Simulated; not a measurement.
# Si4Pr2, a composed functional: a self-consistent calculation at fixed positions

Program: an electronic-structure code (development build), plane waves with its own PAW datasets. The cell is strained, with displaced atoms. It was generated, and needn't be a real material.

## Input

Lengths are in Å, energies in eV and positions fractional. Keys for the starting density, mixing and convergence are left out.

```yaml
crystal:
  lattice:
    - [0.044268, 4.08979, -0.057165]
    - [4.225914, 0.044268, -0.014982]
    - [2.159778, 2.161224, -6.846231]
  atoms:
    - { symbol: Si, position: [0.407554, 0.430597, 0.176759] }
    - { symbol: Si, position: [0.192186, 0.675105, 0.625992] }
    - { symbol: Si, position: [0.400083, 0.853858, 0.269849] }
    - { symbol: Si, position: [0.594288, 0.561746, 0.820872] }
    - { symbol: Pr, position: [0.946621, 0.014096, 0.000105] }
    - { symbol: Pr, position: [0.726871, 0.218966, 0.510714] }
kpoints:
  mp_grid: { grid: [5, 5, 3], shift: [0.0, 0.5, 0.5] }
magnetization:
  spin_polarized: false
scf:
  occupations: { method: fermi_dirac }
  lower_state_search: "off"
hamiltonian:
  pseudopotentials: { kind: paw }
  xc: { exchange: rpw86, correlation: pbe }
basis:
  ecutwfc: 420
```

## Result

- Free energy: -16578.2984 eV per cell, -2763.0497 eV per atom (its zero depends on the PAW datasets)
- Energy extrapolated to zero smearing: -16577.9585 eV per cell
- Valence electrons: 42
- k-points at the start of the run: 38
- Spin: not polarised

Electrons near each atom are the smooth valence density's integral over a sphere (radii in Å: Si 1.40, Pr 1.40). The spheres may overlap, only waves up to 11 Å⁻¹ are summed, and the values aren't ionic charges.

| Atom | Electrons |
|---|---|
| Si 1 | 3.81 |
| Si 2 | 3.54 |
| Si 3 | 3.98 |
| Si 4 | 3.56 |
| Pr 5 | 10.61 |
| Pr 6 | 10.50 |

Long-wave Fourier components of the smooth valence density, as its integral over the cell times exp(-iG·r), in electrons:

| h k l | d, Å | Re | Im |
|---|---|---|---|
| 0 0 1 | 6.808 | 0.18 | -0.17 |
| 0 1 1 | 4.043 | 4.64 | 3.70 |
| 0 1 0 | 4.028 | 6.03 | -5.11 |
| 1 0 1 | 3.946 | 4.37 | -1.59 |
| 1 0 0 | 3.886 | 1.95 | 7.21 |
| 0 0 2 | 3.404 | 9.69 | -2.18 |
| 0 1 2 | 3.103 | 6.96 | -6.61 |
| 0 1 -1 | 3.082 | 4.22 | 5.30 |
| 1 0 2 | 3.080 | 5.59 | 7.71 |
| 1 0 -1 | 2.997 | 6.37 | -3.85 |
| 1 1 1 | 2.970 | 0.05 | 0.06 |
| 1 -1 0 | 2.907 | -0.46 | 2.87 |
| 1 1 2 | 2.747 | 10.8 | 2.45 |
| 1 1 0 | 2.697 | 10.2 | 2.54 |

This state isn't known to be the ground state.
